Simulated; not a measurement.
# Cr2Co4Pr2, r2SCAN: a self-consistent calculation at fixed positions

Program: an electronic-structure code (development build), plane waves with its own PAW datasets. The cell is a known structure type with other elements put in, at an estimated volume. It was generated, and needn't be a real material.

## Input

Lengths are in Å, energies in eV and positions fractional. Keys for the starting density, mixing and convergence are left out.

```yaml
crystal:
  lattice:
    - [4.91291422, 0.0, 0.0]
    - [0.0, 3.95596768, 0.0]
    - [0.0, 0.0, 6.71232731]
  atoms:
    - { symbol: Cr, position: [0.25, 0.0, 0.882] }
    - { symbol: Cr, position: [0.75, 0.0, 0.118] }
    - { symbol: Co, position: [0.0, 0.5, 0.0] }
    - { symbol: Co, position: [0.5, 0.5, 0.0] }
    - { symbol: Co, position: [0.25, 0.5, 0.685] }
    - { symbol: Co, position: [0.75, 0.5, 0.315] }
    - { symbol: Pr, position: [0.25, 0.0, 0.317] }
    - { symbol: Pr, position: [0.75, 0.0, 0.683] }
kpoints:
  mp_grid: { grid: [4, 5, 3], shift: [0.0, 0.5, 0.5] }
magnetization:
  spin_polarized: true
scf:
  occupations: { method: gaussian, width: 0.0513 }
hamiltonian:
  pseudopotentials: { kind: paw }
  xc: r2scan
basis:
  ecutwfc: 500
```

## Result

- Free energy: -41186.3828 eV per cell, -5148.2979 eV per atom (its zero depends on the PAW datasets)
- Energy extrapolated to zero smearing: -41186.3784 eV per cell
- Valence electrons: 122
- k-points at the start of the run: 18
- Spin: collinear
- Total spin moment of the cell: about 8.5 μB

Electrons near each atom are the smooth valence density's integral over a sphere (radii in Å: Cr 1.40, Co 1.39, Pr 1.40). The spheres may overlap, only waves up to 11 Å⁻¹ are summed, and the values aren't ionic charges. The spin moments are the program's own, from other spheres that don't overlap.

| Atom | Electrons | Spin moment, μB |
|---|---|---|
| Cr 1 | 13.79 | 1.74 |
| Cr 2 | 13.79 | 1.74 |
| Co 3 | 17.02 | 1.39 |
| Co 4 | 17.02 | 1.39 |
| Co 5 | 16.68 | -1.46 |
| Co 6 | 16.68 | -1.46 |
| Pr 7 | 10.57 | 2.06 |
| Pr 8 | 10.57 | 2.06 |

Long-wave Fourier components of the smooth valence density, as its integral over the cell times exp(-iG·r), in electrons:

| h k l | d, Å | Re | Im |
|---|---|---|---|
| 0 0 1 | 6.712 | 29.3 | 0.00 |
| 1 0 1 | 3.965 | 26.6 | 0.00 |
| 1 0 -1 | 3.965 | -26.6 | 0.00 |
| 0 1 0 | 3.956 | -19.3 | 0.00 |
| 0 1 1 | 3.408 | -6.48 | 0.00 |
| 0 1 -1 | 3.408 | -6.48 | 0.00 |
| 0 0 2 | 3.356 | 1.49 | 0.00 |
| 1 1 1 | 2.800 | -19.4 | 0.00 |
| 1 1 -1 | 2.800 | 19.4 | 0.00 |
| 1 -1 1 | 2.800 | -19.4 | 0.00 |
| 1 -1 -1 | 2.800 | 19.4 | 0.00 |
| 1 0 2 | 2.771 | 7.46 | 0.00 |
| 1 0 -2 | 2.771 | -7.46 | 0.00 |
| 0 1 2 | 2.559 | -11.5 | 0.00 |

This state isn't known to be the ground state. An open f shell has many self-consistent states, and a run often ends in a higher one.
